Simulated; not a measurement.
# Zn2Fe2Sb2, PBE: a self-consistent calculation at fixed positions

Program: an electronic-structure code (development build), plane waves with its own PAW datasets. The cell is disordered. It was generated, and needn't be a real material.

## Input

Lengths are in Å, energies in eV and positions fractional. Keys for the starting density, mixing and convergence are left out.

```yaml
crystal:
  lattice:
    - [3.895202, 0.768748, -0.002377]
    - [-0.798398, 4.548042, 0.236721]
    - [-0.520574, 0.096674, 4.966822]
  atoms:
    - { symbol: Zn, position: [0.645959, 0.110093, 0.220727] }
    - { symbol: Zn, position: [0.585035, 0.613339, 0.270888] }
    - { symbol: Fe, position: [0.107523, 0.25007, 0.965733] }
    - { symbol: Fe, position: [0.984759, 0.884655, 0.629235] }
    - { symbol: Sb, position: [0.573655, 0.541361, 0.790758] }
    - { symbol: Sb, position: [0.113372, 0.377421, 0.454919] }
kpoints:
  mp_grid: { grid: [5, 4, 4], shift: [0.0, 0.0, 0.5] }
magnetization:
  spin_polarized: false
scf:
  occupations: { method: fermi_dirac }
  lower_state_search: "off"
hamiltonian:
  pseudopotentials: { kind: paw }
  xc: pbe
basis:
  ecutwfc: 420
```

## Result

- Free energy: -28561.1980 eV per cell, -4760.1997 eV per atom (its zero depends on the PAW datasets)
- Energy extrapolated to zero smearing: -28561.0901 eV per cell
- Valence electrons: 86
- k-points at the start of the run: 40
- Spin: not polarised

Electrons near each atom are the smooth valence density's integral over a sphere (radii in Å: Zn 1.40, Fe 1.40, Sb 1.40). The spheres may overlap, only waves up to 11 Å⁻¹ are summed, and the values aren't ionic charges.

| Atom | Electrons |
|---|---|
| Zn 1 | 11.87 |
| Zn 2 | 12.06 |
| Fe 3 | 16.09 |
| Fe 4 | 15.93 |
| Sb 5 | 13.63 |
| Sb 6 | 13.80 |

Long-wave Fourier components of the smooth valence density, as its integral over the cell times exp(-iG·r), in electrons:

| h k l | d, Å | Re | Im |
|---|---|---|---|
| 0 0 1 | 4.950 | -3.85 | 1.06 |
| 0 1 0 | 4.604 | -9.04 | -9.56 |
| 1 0 0 | 3.949 | 7.70 | 3.36 |
| 0 1 1 | 3.534 | -7.37 | -13.1 |
| 1 0 -1 | 3.252 | -14.3 | -13.7 |
| 0 1 -1 | 3.228 | 7.23 | -11.6 |
| 1 1 0 | 3.043 | 1.38 | -6.52 |
| 1 -1 0 | 2.954 | 24.2 | 12.5 |
| 1 0 1 | 2.945 | -1.37 | 12.2 |
| 1 -1 -1 | 2.701 | -8.91 | -11.0 |
| 1 1 -1 | 2.614 | -4.04 | -20.7 |
| 1 1 1 | 2.571 | -1.27 | -2.92 |
| 0 0 2 | 2.475 | -5.71 | 1.06 |
| 1 -1 1 | 2.399 | 9.40 | 18.4 |

This state isn't known to be the ground state.
